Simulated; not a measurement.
# Au3Sn3Mn3, PBE +U: a self-consistent calculation at fixed positions

Program: an electronic-structure code (development build), plane waves with its own PAW datasets. The cell is a known structure type with other elements put in, at an estimated volume. It was generated, and needn't be a real material.

## Input

Lengths are in Å, energies in eV and positions fractional. Keys for the starting density, mixing and convergence are left out.

```yaml
crystal:
  lattice:
    - [3.693461, 6.397259, 0.0]
    - [-3.693461, 6.397259, 0.0]
    - [0.0, 0.0, 3.859255]
  atoms:
    - { symbol: Au, position: [0.3333, 0.3334, 0.0] }
    - { symbol: Au, position: [0.6667, 0.6666, 0.0] }
    - { symbol: Au, position: [0.0, 0.0, 0.5] }
    - { symbol: Sn, position: [0.245, 0.755, 0.0] }
    - { symbol: Sn, position: [0.755, 0.0, 0.0] }
    - { symbol: Sn, position: [0.0, 0.245, 0.0] }
    - { symbol: Mn, position: [0.585, 0.415, 0.5] }
    - { symbol: Mn, position: [0.415, 0.0, 0.5] }
    - { symbol: Mn, position: [0.0, 0.585, 0.5] }
kpoints:
  mp_grid: { grid: [3, 3, 5], shift: [0.0, 0.0, 0.5] }
magnetization:
  spin_polarized: false
scf:
  occupations: { method: fermi_dirac }
  lower_state_search: "off"
hamiltonian:
  pseudopotentials: { kind: paw }
  xc: pbe
  hubbard:
    projectors: all-electron-ortho-atomic
    sites: [{ species: Mn, l: d, u: 7.58, j: 0.93 }]
basis:
  ecutwfc: 420
```

## Result

- Free energy: -69198.5984 eV per cell, -7688.7332 eV per atom (its zero depends on the PAW datasets)
- Energy extrapolated to zero smearing: -69198.5387 eV per cell
- Valence electrons: 144
- k-points at the start of the run: 12
- Spin: not polarised

Electrons near each atom are the smooth valence density's integral over a sphere (radii in Å: Au 1.40, Sn 1.40, Mn 1.40). The spheres may overlap, only waves up to 11 Å⁻¹ are summed, and the values aren't ionic charges.

| Atom | Electrons |
|---|---|
| Au 1 | 17.85 |
| Au 2 | 17.85 |
| Au 3 | 18.25 |
| Sn 4 | 12.35 |
| Sn 5 | 12.35 |
| Sn 6 | 12.35 |
| Mn 7 | 14.00 |
| Mn 8 | 13.96 |
| Mn 9 | 14.00 |

Eigenvalues of the Hubbard occupation matrices (for one spin):

- Mn 7 3d: 0.03 0.04 0.94 0.96 0.97
- Mn 8 3d: 0.02 0.02 0.94 0.96 0.96
- Mn 9 3d: 0.03 0.04 0.94 0.96 0.97

Long-wave Fourier components of the smooth valence density, as the integral over the cell of the density times exp(-iG·r), in electrons:

| h k l | d, Å | Re | Im |
|---|---|---|---|
| 0 1 0 | 6.397 | 2.91 | 0.00 |
| 1 0 0 | 6.397 | 3.00 | 0.03 |
| 1 1 0 | 6.397 | 3.00 | 0.03 |
| 0 0 1 | 3.859 | 7.91 | 0.00 |
| 1 -1 0 | 3.693 | 17.7 | -3.61 |
| 1 2 0 | 3.693 | 17.7 | -3.61 |
| 2 1 0 | 3.693 | 17.7 | 3.63 |
| 0 1 1 | 3.304 | -8.04 | 0.00 |
| 0 1 -1 | 3.304 | -8.04 | 0.00 |
| 1 0 1 | 3.304 | -8.01 | -0.02 |
| 1 0 -1 | 3.304 | -8.01 | -0.02 |
| 1 1 1 | 3.304 | -8.01 | -0.02 |
| 1 1 -1 | 3.304 | -8.01 | -0.02 |
| 0 2 0 | 3.199 | 12.7 | 0.00 |

A later search on this cell and these settings reached a state 24 meV per atom lower, so the state above isn't the ground state. Spin polarisation was switched off, and a magnetic state may lie much lower.
